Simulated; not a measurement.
# Rb2F6Na2, r2SCAN: a self-consistent calculation at fixed positions

Program: an electronic-structure code (development build), plane waves with its own PAW datasets. The cell is a known structure type with other elements put in, then strained and with its atoms displaced. It was generated, and needn't be a real material.

## Input

Lengths are in Å, energies in eV and positions fractional. Keys for the starting density, mixing and convergence are left out.

```yaml
crystal:
  lattice:
    - [0.049571, 4.686655, 4.615955]
    - [4.36376, 0.312416, 4.35311]
    - [4.329634, 4.389684, 0.346542]
  atoms:
    - { symbol: Rb, position: [0.232567, 0.249619, 0.267206] }
    - { symbol: Rb, position: [0.750153, 0.75057, 0.762489] }
    - { symbol: F, position: [0.758981, 0.23834, 0.241904] }
    - { symbol: F, position: [0.232751, 0.750058, 0.257307] }
    - { symbol: F, position: [0.249526, 0.753532, 0.777709] }
    - { symbol: F, position: [0.762821, 0.229256, 0.778878] }
    - { symbol: F, position: [0.247406, 0.233291, 0.755126] }
    - { symbol: F, position: [0.76508, 0.762481, 0.23009] }
    - { symbol: Na, position: [0.9903, 0.014881, 0.011253] }
    - { symbol: Na, position: [0.50911, 0.489559, 0.501479] }
kpoints:
  mp_grid: { grid: [4, 4, 4], shift: [0.5, 0.0, 0.5] }
magnetization:
  spin_polarized: false
scf:
  occupations: { method: fermi_dirac, width: 0.0234 }
  lower_state_search: "off"
hamiltonian:
  pseudopotentials: { kind: paw }
  xc: r2scan
basis:
  ecutwfc: 500
```

## Result

- Free energy: -14396.2054 eV per cell, -1439.6205 eV per atom (its zero depends on the PAW datasets)
- Energy extrapolated to zero smearing: -14396.1768 eV per cell
- Valence electrons: 78
- k-points at the start of the run: 32
- Spin: not polarised

Electrons near each atom are the smooth valence density's integral over a sphere (radii in Å: Rb 1.40, F 0.96, Na 1.40). The spheres may overlap, only waves up to 11 Å⁻¹ are summed, and the values aren't ionic charges.

| Atom | Electrons |
|---|---|
| Rb 1 | 7.45 |
| Rb 2 | 7.45 |
| F 3 | 6.64 |
| F 4 | 6.59 |
| F 5 | 6.59 |
| F 6 | 6.60 |
| F 7 | 6.60 |
| F 8 | 6.59 |
| Na 9 | 9.14 |
| Na 10 | 8.46 |

Long-wave Fourier components of the smooth valence density, as its integral over the cell times exp(-iG·r), in electrons:

| h k l | d, Å | Re | Im |
|---|---|---|---|
| 1 1 1 | 5.274 | 3.31 | -0.94 |
| 1 0 0 | 5.194 | 3.11 | 0.95 |
| 0 1 0 | 4.793 | 2.70 | -1.17 |
| 0 0 1 | 4.742 | 3.16 | -0.61 |
| 1 0 1 | 4.350 | 16.0 | 0.11 |
| 0 1 1 | 4.321 | 15.9 | 0.90 |
| 1 1 0 | 4.279 | 16.0 | 0.49 |
| 2 1 1 | 3.288 | 11.9 | -1.14 |
| 1 2 1 | 3.070 | 11.2 | -0.86 |
| 1 1 2 | 3.068 | 11.4 | 1.33 |
| 1 -1 0 | 3.063 | 11.0 | 1.24 |
| 1 0 -1 | 3.012 | 10.8 | 3.75 |
| 0 1 -1 | 2.858 | 10.5 | 0.45 |
| 2 1 2 | 2.731 | 0.62 | -0.34 |

This state isn't known to be the ground state.
